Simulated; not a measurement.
# F6PtZn, PBE: a self-consistent calculation at fixed positions

Program: an electronic-structure code (development build), plane waves with its own PAW datasets. The cell is a known structure type with other elements put in, then strained and with its atoms displaced. It was generated, and needn't be a real material.

## Input

Lengths are in Å, energies in eV and positions fractional. Keys for the starting density, mixing and convergence are left out.

```yaml
crystal:
  lattice:
    - [2.370319, 4.120854, -0.106107]
    - [-2.472631, 4.179924, -0.127177]
    - [0.053528, -2.891092, 4.50173]
  atoms:
    - { symbol: F, position: [0.22262, 0.626202, 0.777689] }
    - { symbol: F, position: [0.900853, 0.298379, 0.791489] }
    - { symbol: F, position: [0.623795, 0.905652, 0.763072] }
    - { symbol: F, position: [0.74343, 0.37064, 0.199111] }
    - { symbol: F, position: [0.088666, 0.779742, 0.239533] }
    - { symbol: F, position: [0.368892, 0.088796, 0.23359] }
    - { symbol: Pt, position: [0.001646, 0.980972, 0.012474] }
    - { symbol: Zn, position: [0.550818, 0.480628, 0.521133] }
kpoints:
  mp_grid: { grid: [5, 5, 4], shift: [0.5, 0.5, 0.5] }
magnetization:
  spin_polarized: false
scf:
  occupations: { method: fermi_dirac }
  lower_state_search: "off"
hamiltonian:
  pseudopotentials: { kind: paw }
  xc: pbe
basis:
  ecutwfc: 420
```

## Result

- Free energy: -20684.2351 eV per cell, -2585.5294 eV per atom (its zero depends on the PAW datasets)
- Energy extrapolated to zero smearing: -20684.2351 eV per cell
- Valence electrons: 72
- k-points at the start of the run: 50
- Spin: not polarised

Electrons near each atom are the smooth valence density's integral over a sphere (radii in Å: F 0.96, Pt 1.40, Zn 1.40). The spheres may overlap, only waves up to 11 Å⁻¹ are summed, and the values aren't ionic charges.

| Atom | Electrons |
|---|---|
| F 1 | 6.91 |
| F 2 | 6.77 |
| F 3 | 6.95 |
| F 4 | 6.89 |
| F 5 | 6.92 |
| F 6 | 6.92 |
| Pt 7 | 19.85 |
| Zn 8 | 11.89 |

Long-wave Fourier components of the smooth valence density, as the integral over the cell of the density times exp(-iG·r), in electrons:

| h k l | d, Å | Re | Im |
|---|---|---|---|
| 0 0 1 | 4.419 | 10.2 | 0.31 |
| 1 1 -1 | 4.020 | 6.41 | 4.60 |
| 0 1 0 | 3.985 | 4.52 | 0.61 |
| 1 0 0 | 3.926 | 6.35 | 3.05 |
| 0 1 -1 | 3.621 | 22.6 | 6.10 |
| 1 0 -1 | 3.544 | 25.2 | -0.13 |
| 1 1 0 | 3.429 | 22.5 | -1.30 |
| 1 1 -2 | 2.662 | 17.0 | 3.44 |
| 0 1 1 | 2.564 | 12.6 | -3.82 |
| 1 0 1 | 2.560 | 13.7 | -2.44 |
| 1 2 -1 | 2.425 | 3.63 | 4.70 |
| 1 -1 0 | 2.421 | 0.61 | -6.60 |
| 2 1 -1 | 2.375 | 1.04 | -2.06 |
| 0 1 -2 | 2.282 | 0.58 | -1.57 |

This state isn't known to be the ground state.
